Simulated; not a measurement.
# Co4Sn4Dy4, PBE: a self-consistent calculation at fixed positions

Program: an electronic-structure code (development build), plane waves with its own PAW datasets. The cell matches entry 1527131 of the Crystallography Open Database, at 0.973 times its volume per atom.

## Input

Lengths are in Å, energies in eV and positions fractional. Keys for the starting density, mixing and convergence are left out.

```yaml
crystal:
  lattice:
    - [7.090258, 0.0, 0.0]
    - [0.0, 4.504236, 0.0]
    - [0.0, 0.0, 7.405336]
  atoms:
    - { symbol: Co, position: [0.161, 0.25, 0.561] }
    - { symbol: Co, position: [0.339, 0.75, 0.061] }
    - { symbol: Co, position: [0.661, 0.25, 0.939] }
    - { symbol: Co, position: [0.839, 0.75, 0.439] }
    - { symbol: Sn, position: [0.83, 0.25, 0.574] }
    - { symbol: Sn, position: [0.67, 0.75, 0.074] }
    - { symbol: Sn, position: [0.33, 0.25, 0.926] }
    - { symbol: Sn, position: [0.17, 0.75, 0.426] }
    - { symbol: Dy, position: [0.026, 0.25, 0.206] }
    - { symbol: Dy, position: [0.474, 0.75, 0.706] }
    - { symbol: Dy, position: [0.526, 0.25, 0.294] }
    - { symbol: Dy, position: [0.974, 0.75, 0.794] }
kpoints:
  mp_grid: { grid: [3, 4, 3], shift: [0.0, 0.0, 0.5] }
magnetization:
  spin_polarized: false
scf:
  occupations: { method: fermi_dirac }
  lower_state_search: "off"
hamiltonian:
  pseudopotentials: { kind: paw }
  xc: pbe
basis:
  ecutwfc: 420
```

## Result

- Free energy: -87010.6939 eV per cell, -7250.8912 eV per atom (its zero depends on the PAW datasets)
- Energy extrapolated to zero smearing: -87009.1154 eV per cell
- Valence electrons: 204
- k-points at the start of the run: 12
- Spin: not polarised

Electrons near each atom are the smooth valence density's integral over a sphere (radii in Å: Co 1.39, Sn 1.40, Dy 1.40). The spheres may overlap, only waves up to 11 Å⁻¹ are summed, and the values aren't ionic charges.

| Atom | Electrons |
|---|---|
| Co 1 | 16.88 |
| Co 2 | 16.88 |
| Co 3 | 16.88 |
| Co 4 | 16.88 |
| Sn 5 | 12.68 |
| Sn 6 | 12.68 |
| Sn 7 | 12.68 |
| Sn 8 | 12.68 |
| Dy 9 | 18.01 |
| Dy 10 | 18.01 |
| Dy 11 | 18.01 |
| Dy 12 | 18.01 |

Long-wave Fourier components of the smooth valence density, as its integral over the cell times exp(-iG·r), in electrons:

| h k l | d, Å | Re | Im |
|---|---|---|---|
| 1 0 1 | 5.121 | -31.7 | 0.00 |
| 1 0 -1 | 5.121 | -31.7 | 0.00 |
| 0 1 1 | 3.848 | -18.0 | 0.00 |
| 0 1 -1 | 3.848 | 18.0 | 0.00 |
| 0 0 2 | 3.703 | 13.7 | 0.00 |
| 2 0 0 | 3.545 | 9.43 | 0.00 |
| 1 1 1 | 3.382 | 11.5 | 0.00 |
| 1 1 -1 | 3.382 | 11.5 | 0.00 |
| 1 -1 1 | 3.382 | -11.5 | 0.00 |
| 1 -1 -1 | 3.382 | -11.5 | 0.00 |
| 1 0 2 | 3.282 | -10.9 | 0.00 |
| 1 0 -2 | 3.282 | 10.9 | 0.00 |
| 2 0 1 | 3.198 | -12.0 | 0.00 |
| 2 0 -1 | 3.198 | 12.0 | 0.00 |

This state isn't known to be the ground state.
